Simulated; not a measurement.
# Si2PrAu2, PBE: a self-consistent calculation at fixed positions

Program: an electronic-structure code (development build), plane waves with its own PAW datasets. The cell is a known structure type with other elements put in, at an estimated volume. It was generated, and needn't be a real material.

## Input

Lengths are in Å, energies in eV and positions fractional. Keys for the starting density, mixing and convergence are left out.

```yaml
crystal:
  lattice:
    - [0.0, 4.362707, 0.0]
    - [4.362707, 0.0, 0.0]
    - [2.181353, 2.181353, -5.028628]
  atoms:
    - { symbol: Si, position: [0.375, 0.375, 0.25] }
    - { symbol: Si, position: [0.625, 0.625, 0.75] }
    - { symbol: Pr, position: [0.0, 0.0, 0.0] }
    - { symbol: Au, position: [0.75, 0.25, 0.5] }
    - { symbol: Au, position: [0.25, 0.75, 0.5] }
kpoints:
  mp_grid: { grid: [5, 5, 4], shift: [0.0, 0.0, 0.0] }
magnetization:
  spin_polarized: false
scf:
  occupations: { method: fermi_dirac, width: 0.0559 }
  lower_state_search: "off"
hamiltonian:
  pseudopotentials: { kind: paw }
  xc: pbe
basis:
  ecutwfc: 420
```

## Result

- Free energy: -34507.0484 eV per cell, -6901.4097 eV per atom (its zero depends on the PAW datasets)
- Energy extrapolated to zero smearing: -34506.9505 eV per cell
- Valence electrons: 59
- k-points at the start of the run: 33
- Spin: not polarised

Electrons near each atom are the smooth valence density's integral over a sphere (radii in Å: Si 1.40, Pr 1.40, Au 1.40). The spheres may overlap, only waves up to 11 Å⁻¹ are summed, and the values aren't ionic charges.

| Atom | Electrons |
|---|---|
| Si 1 | 3.55 |
| Si 2 | 3.55 |
| Pr 3 | 10.38 |
| Au 4 | 18.09 |
| Au 5 | 18.09 |

Long-wave Fourier components of the smooth valence density, as its integral over the cell times exp(-iG·r), in electrons:

| h k l | d, Å | Re | Im |
|---|---|---|---|
| 0 0 1 | 5.029 | -22.3 | 0.00 |
| 0 1 0 | 4.002 | 4.99 | 0.00 |
| 0 1 1 | 4.002 | 4.99 | 0.00 |
| 1 0 0 | 4.002 | 4.99 | 0.00 |
| 1 0 1 | 4.002 | 4.99 | 0.00 |
| 1 1 1 | 3.085 | -16.0 | 0.00 |
| 1 -1 0 | 3.085 | -16.0 | 0.00 |
| 0 1 -1 | 2.658 | 5.54 | 0.00 |
| 1 0 -1 | 2.658 | 5.54 | 0.00 |
| 0 1 2 | 2.658 | 5.54 | 0.00 |
| 1 0 2 | 2.658 | 5.54 | 0.00 |
| 1 1 2 | 2.630 | 25.0 | 0.00 |
| 1 -1 1 | 2.630 | 25.0 | 0.00 |
| 1 -1 -1 | 2.630 | 25.0 | 0.00 |

This state isn't known to be the ground state.
